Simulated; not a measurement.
# Th3Fe9, a composed functional: a self-consistent calculation at fixed positions

Program: an electronic-structure code (development build), plane waves with its own PAW datasets. The cell matches entry 2310249 of the Crystallography Open Database, at 1.012 times its volume per atom.

## Input

Lengths are in Å, energies in eV and positions fractional. Keys for the starting density, mixing and convergence are left out.

```yaml
crystal:
  lattice:
    - [2.60066519, 1.50149889, 8.43296181]
    - [-2.60066519, 1.50149889, 8.43296181]
    - [0.0, -3.00298774, 8.43296181]
  atoms:
    - { symbol: Th, position: [0.0, 0.0, 0.0] }
    - { symbol: Fe, position: [0.331, 0.331, 0.331] }
    - { symbol: Fe, position: [0.669, 0.669, 0.669] }
    - { symbol: Th, position: [0.1414, 0.1414, 0.1414] }
    - { symbol: Th, position: [0.8586, 0.8586, 0.8586] }
    - { symbol: Fe, position: [0.605, 0.027, 0.605] }
    - { symbol: Fe, position: [0.605, 0.605, 0.027] }
    - { symbol: Fe, position: [0.027, 0.605, 0.605] }
    - { symbol: Fe, position: [0.395, 0.973, 0.395] }
    - { symbol: Fe, position: [0.973, 0.395, 0.395] }
    - { symbol: Fe, position: [0.395, 0.395, 0.973] }
    - { symbol: Fe, position: [0.5, 0.5, 0.5] }
kpoints:
  mp_grid: { grid: [4, 4, 4], shift: [0.5, 0.5, 0.5] }
magnetization:
  spin_polarized: false
scf:
  occupations: { method: gaussian, width: 0.0169 }
  lower_state_search: "off"
hamiltonian:
  pseudopotentials: { kind: paw }
  xc: { exchange: slater, correlation: pbe }
basis:
  ecutwfc: 420
```

## Result

- Free energy: -77825.6000 eV per cell, -6485.4667 eV per atom (its zero depends on the PAW datasets)
- Energy extrapolated to zero smearing: -77825.5966 eV per cell
- Valence electrons: 180
- k-points at the start of the run: 10
- Spin: not polarised

Electrons near each atom are the smooth valence density's integral over a sphere (radii in Å: Th 1.40, Fe 1.40). The spheres may overlap, only waves up to 11 Å⁻¹ are summed, and the values aren't ionic charges.

| Atom | Electrons |
|---|---|
| Th 1 | 8.56 |
| Fe 2 | 15.93 |
| Fe 3 | 15.93 |
| Th 4 | 8.70 |
| Th 5 | 8.70 |
| Fe 6 | 16.07 |
| Fe 7 | 16.07 |
| Fe 8 | 16.07 |
| Fe 9 | 16.07 |
| Fe 10 | 16.07 |
| Fe 11 | 16.07 |
| Fe 12 | 15.56 |

Long-wave Fourier components of the smooth valence density, as its integral over the cell times exp(-iG·r), in electrons:

| h k l | d, Å | Re | Im |
|---|---|---|---|
| 1 1 1 | 8.433 | 14.7 | 0.00 |
| 1 0 0 | 4.435 | -27.3 | 0.00 |
| 0 1 0 | 4.435 | -27.3 | 0.00 |
| 0 0 1 | 4.435 | -27.3 | 0.00 |
| 0 1 1 | 4.244 | -26.3 | 0.00 |
| 1 0 1 | 4.244 | -26.3 | 0.00 |
| 1 1 0 | 4.244 | -26.3 | 0.00 |
| 2 2 2 | 4.216 | -24.9 | 0.00 |
| 1 1 2 | 3.669 | 22.3 | 0.00 |
| 1 2 1 | 3.669 | 22.3 | 0.00 |
| 2 1 1 | 3.669 | 22.3 | 0.00 |
| 1 2 2 | 3.364 | -13.6 | 0.00 |
| 2 1 2 | 3.364 | -13.6 | 0.00 |
| 2 2 1 | 3.364 | -13.6 | 0.00 |

This state isn't known to be the ground state.
